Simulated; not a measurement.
# AlB2V2, PBE: a self-consistent calculation at fixed positions

Program: an electronic-structure code (development build), plane waves with its own PAW datasets. The cell is a known structure type with other elements put in, then strained and with its atoms displaced. It was generated, and needn't be a real material.

## Input

Lengths are in Å, energies in eV and positions fractional. Keys for the starting density, mixing and convergence are left out.

```yaml
crystal:
  lattice:
    - [2.933257, -0.029796, 0.034063]
    - [1.52316, -5.750146, 0.184092]
    - [-0.033713, 0.087149, -2.921214]
  atoms:
    - { symbol: Al, position: [0.963423, 0.001297, 0.944382] }
    - { symbol: B, position: [0.185564, 0.599747, 0.953604] }
    - { symbol: B, position: [0.796233, 0.416825, 0.03771] }
    - { symbol: V, position: [0.353052, 0.283278, 0.516549] }
    - { symbol: V, position: [0.634265, 0.730287, 0.49095] }
kpoints:
  mp_grid: { grid: [6, 3, 6], shift: [0.0, 0.0, 0.5] }
magnetization:
  spin_polarized: false
scf:
  occupations: { method: fermi_dirac }
  lower_state_search: "off"
hamiltonian:
  pseudopotentials: { kind: paw }
  xc: pbe
basis:
  ecutwfc: 420
```

## Result

- Free energy: -6676.1803 eV per cell, -1335.2361 eV per atom (its zero depends on the PAW datasets)
- Energy extrapolated to zero smearing: -6676.1048 eV per cell
- Valence electrons: 35
- k-points at the start of the run: 54
- Spin: not polarised

Electrons near each atom are the smooth valence density's integral over a sphere (radii in Å: Al 1.40, B 1.15, V 1.40). The spheres may overlap, only waves up to 11 Å⁻¹ are summed, and the values aren't ionic charges.

| Atom | Electrons |
|---|---|
| Al 1 | 2.74 |
| B 2 | 3.37 |
| B 3 | 3.33 |
| V 4 | 12.86 |
| V 5 | 12.93 |

Long-wave Fourier components of the smooth valence density, as its integral over the cell times exp(-iG·r), in electrons:

| h k l | d, Å | Re | Im |
|---|---|---|---|
| 0 1 0 | 5.727 | -5.89 | 0.36 |
| 0 0 1 | 2.917 | -13.3 | 0.67 |
| 0 2 0 | 2.864 | -13.8 | 1.19 |
| 1 1 0 | 2.854 | -9.60 | 0.15 |
| 1 0 0 | 2.828 | -8.83 | -0.24 |
| 0 1 -1 | 2.663 | 0.05 | -0.03 |
| 0 1 1 | 2.540 | 1.77 | -0.11 |
| 1 2 0 | 2.347 | 10.3 | -0.44 |
| 1 -1 0 | 2.304 | 10.1 | 0.81 |
| 0 2 -1 | 2.106 | 11.7 | -0.71 |
| 1 1 -1 | 2.078 | 8.98 | 0.18 |
| 1 0 -1 | 2.038 | 6.51 | 0.42 |
| 1 0 1 | 2.023 | 8.48 | 0.12 |
| 1 1 1 | 2.004 | 6.49 | -0.24 |

This state isn't known to be the ground state.
